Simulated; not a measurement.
# TeGaSe2, r2SCAN: a self-consistent calculation at fixed positions

Program: an electronic-structure code (development build), plane waves with its own PAW datasets. The system is an isolated atom, molecule or cluster in a periodic box.

## Input

Lengths are in Å, energies in eV and positions fractional. Keys for the starting density, mixing and convergence are left out.

```yaml
crystal:
  lattice:
    - [12.292732, 0.0, 0.0]
    - [0.0, 11.511956, 0.0]
    - [0.0, 0.0, 13.753662]
  atoms:
    - { symbol: Te, position: [0.399846532, 0.44743687, 0.646024787] }
    - { symbol: Ga, position: [0.444999223, 0.448235455, 0.455444722] }
    - { symbol: Se, position: [0.396043392, 0.577095716, 0.353975213] }
    - { symbol: Se, position: [0.603956608, 0.422904284, 0.39449858] }
kpoints:
  mp_grid: { grid: [1, 1, 1], shift: [0.0, 0.0, 0.0] }
magnetization:
  spin_polarized: false
scf:
  occupations: { method: fermi_dirac }
  lower_state_search: "off"
hamiltonian:
  pseudopotentials: { kind: paw }
  xc: r2scan
total_charge: -1
basis:
  ecutwfc: 500
```

## Result

- Free energy: -21742.2146 eV per cell, -5435.5536 eV per atom (its zero depends on the PAW datasets)
- Energy extrapolated to zero smearing: -21742.0740 eV per cell
- Valence electrons: 62
- k-points at the start of the run: 1
- Spin: not polarised

Electrons near each atom are the smooth valence density's integral over a sphere (radii in Å: Te 1.40, Ga 1.40, Se 1.40). The spheres may overlap, only waves up to 11 Å⁻¹ are summed, and the values aren't ionic charges.

| Atom | Electrons |
|---|---|
| Te 1 | 14.01 |
| Ga 2 | 12.49 |
| Se 3 | 15.04 |
| Se 4 | 15.01 |

Long-wave Fourier components of the smooth valence density, as its integral over the cell times exp(-iG·r), in electrons:

| h k l | d, Å | Re | Im |
|---|---|---|---|
| 0 0 1 | 13.754 | -43.9 | -13.3 |
| 1 0 0 | 12.293 | -49.6 | -13.5 |
| 0 1 0 | 11.512 | -54.5 | -9.06 |
| 1 0 1 | 9.165 | 40.0 | 18.4 |
| 1 0 -1 | 9.165 | 31.3 | -2.99 |
| 0 1 1 | 8.828 | 42.9 | 19.0 |
| 0 1 -1 | 8.828 | 34.7 | -3.04 |
| 1 1 0 | 8.403 | 48.3 | 19.8 |
| 1 -1 0 | 8.403 | 39.3 | 4.67 |
| 1 1 1 | 7.170 | -41.5 | -30.6 |
| 1 1 -1 | 7.170 | -27.6 | 2.93 |
| 1 -1 1 | 7.170 | -29.5 | -1.47 |
| 1 -1 -1 | 7.170 | -27.7 | 0.67 |
| 0 0 2 | 6.877 | 5.84 | 21.0 |

This state isn't known to be the ground state.
